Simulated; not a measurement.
# O4TbClBi2, PBE: a self-consistent calculation at fixed positions

Program: an electronic-structure code (development build), plane waves with its own PAW datasets. The cell is a known structure type with other elements put in, at an estimated volume. It was generated, and needn't be a real material.

## Input

Lengths are in Å, energies in eV and positions fractional. Keys for the starting density, mixing and convergence are left out.

```yaml
crystal:
  lattice:
    - [3.87319867, 0.0, 0.0]
    - [0.0, 3.87319867, 0.0]
    - [0.0, 0.0, 8.94016279]
  atoms:
    - { symbol: O, position: [0.5, 0.0, 0.846] }
    - { symbol: O, position: [0.0, 0.5, 0.846] }
    - { symbol: O, position: [0.5, 0.0, 0.154] }
    - { symbol: O, position: [0.0, 0.5, 0.154] }
    - { symbol: Tb, position: [0.0, 0.0, 0.0] }
    - { symbol: Cl, position: [0.0, 0.0, 0.5] }
    - { symbol: Bi, position: [0.5, 0.5, 0.7193] }
    - { symbol: Bi, position: [0.5, 0.5, 0.2807] }
kpoints:
  mp_grid: { grid: [5, 5, 2], shift: [0.0, 0.0, 0.0] }
magnetization:
  spin_polarized: true
scf:
  occupations: { method: fermi_dirac }
hamiltonian:
  pseudopotentials: { kind: paw }
  xc: pbe
basis:
  ecutwfc: 420
```

## Result

- Free energy: -38092.0443 eV per cell, -4761.5055 eV per atom (its zero depends on the PAW datasets)
- Energy extrapolated to zero smearing: -38091.9671 eV per cell
- Valence electrons: 80
- k-points at the start of the run: 12
- Spin: collinear
- Total spin moment of the cell: about 6.1 μB

Electrons near each atom are the smooth valence density's integral over a sphere (radii in Å: O 0.95, Tb 1.40, Cl 1.28, Bi 1.40). The spheres may overlap, only waves up to 11 Å⁻¹ are summed, and the values aren't ionic charges. The spin moments are the program's own, from other spheres that don't overlap.

| Atom | Electrons | Spin moment, μB |
|---|---|---|
| O 1 | 5.70 | 0.02 |
| O 2 | 5.70 | 0.02 |
| O 3 | 5.70 | 0.02 |
| O 4 | 5.70 | 0.02 |
| Tb 5 | 16.79 | 5.91 |
| Cl 6 | 6.19 | 0.00 |
| Bi 7 | 12.72 | 0.00 |
| Bi 8 | 12.72 | 0.00 |

Long-wave Fourier components of the smooth valence density, as its integral over the cell times exp(-iG·r), in electrons:

| h k l | d, Å | Re | Im |
|---|---|---|---|
| 0 0 1 | 8.940 | 19.1 | 0.00 |
| 0 0 2 | 4.470 | -7.68 | 0.00 |
| 0 1 0 | 3.873 | -1.15 | 0.00 |
| 1 0 0 | 3.873 | -1.15 | 0.00 |
| 0 1 1 | 3.554 | 12.3 | 0.00 |
| 0 1 -1 | 3.554 | 12.3 | 0.00 |
| 1 0 1 | 3.554 | 12.3 | 0.00 |
| 1 0 -1 | 3.554 | 12.3 | 0.00 |
| 0 0 3 | 2.980 | -1.03 | 0.00 |
| 0 1 2 | 2.927 | 28.8 | 0.00 |
| 0 1 -2 | 2.927 | 28.8 | 0.00 |
| 1 0 2 | 2.927 | 28.8 | 0.00 |
| 1 0 -2 | 2.927 | 28.8 | 0.00 |
| 1 1 0 | 2.739 | 10.9 | 0.00 |

This state isn't known to be the ground state. An open f shell has many self-consistent states, and a run often ends in a higher one.
